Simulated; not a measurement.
# DyRh2Si2, r2SCAN +U: a self-consistent calculation at fixed positions

Program: an electronic-structure code (development build), plane waves with its own PAW datasets. The cell is a known structure type with other elements put in, then strained and with its atoms displaced. It was generated, and needn't be a real material.

## Input

Lengths are in Å, energies in eV and positions fractional. Keys for the starting density, mixing and convergence are left out.

```yaml
crystal:
  lattice:
    - [-0.027941, 3.890459, 0.036494]
    - [4.043807, -0.027941, 0.039168]
    - [1.959796, 1.886408, -4.911551]
  atoms:
    - { symbol: Dy, position: [0.980144, 0.031793, 0.006846] }
    - { symbol: Rh, position: [0.780465, 0.197105, 0.505345] }
    - { symbol: Rh, position: [0.221352, 0.702976, 0.534607] }
    - { symbol: Si, position: [0.382932, 0.401183, 0.270518] }
    - { symbol: Si, position: [0.544872, 0.653002, 0.743544] }
kpoints:
  mp_grid: { grid: [5, 5, 4], shift: [0.5, 0.5, 0.5] }
magnetization:
  spin_polarized: false
scf:
  occupations: { method: fermi_dirac, width: 0.0407 }
hamiltonian:
  pseudopotentials: { kind: paw }
  xc: r2scan
  hubbard:
    projectors: all-electron-ortho-atomic
    sites: [{ species: Dy, l: f, u_eff: 6.99 }]
basis:
  ecutwfc: 500
```

## Result

- Free energy: -24723.7045 eV per cell, -4944.7409 eV per atom (its zero depends on the PAW datasets)
- Energy extrapolated to zero smearing: -24723.6982 eV per cell
- Valence electrons: 62
- k-points at the start of the run: 50
- Spin: not polarised

Electrons near each atom are the smooth valence density's integral over a sphere (radii in Å: Dy 1.40, Rh 1.40, Si 1.40). The spheres may overlap, only waves up to 11 Å⁻¹ are summed, and the values aren't ionic charges.

| Atom | Electrons |
|---|---|
| Dy 1 | 18.07 |
| Rh 2 | 16.87 |
| Rh 3 | 17.05 |
| Si 4 | 4.14 |
| Si 5 | 4.85 |

Eigenvalues of the Hubbard occupation matrices (for one spin):

- Dy 1 4f: 0.00 0.00 0.97 0.98 0.99 0.99 1.00

Long-wave Fourier components of the smooth valence density, as its integral over the cell times exp(-iG·r), in electrons:

| h k l | d, Å | Re | Im |
|---|---|---|---|
| 0 0 1 | 4.948 | -12.1 | 2.87 |
| 0 1 0 | 3.769 | 12.3 | -2.35 |
| 0 1 1 | 3.717 | 9.18 | -3.56 |
| 1 0 0 | 3.643 | 16.0 | 1.09 |
| 1 0 1 | 3.597 | 10.7 | 1.22 |
| 1 -1 0 | 2.823 | -5.77 | 11.0 |
| 1 1 1 | 2.783 | -6.13 | -5.05 |
| 0 1 -1 | 2.581 | 13.5 | -1.33 |
| 1 0 -1 | 2.539 | 6.77 | 1.50 |
| 0 1 2 | 2.532 | 15.3 | -3.17 |
| 1 0 2 | 2.493 | 12.0 | 0.59 |
| 0 0 2 | 2.474 | 26.6 | -5.19 |
| 1 1 0 | 2.454 | 27.6 | 4.46 |
| 1 -1 1 | 2.452 | 25.8 | -4.74 |

This state isn't known to be the ground state.
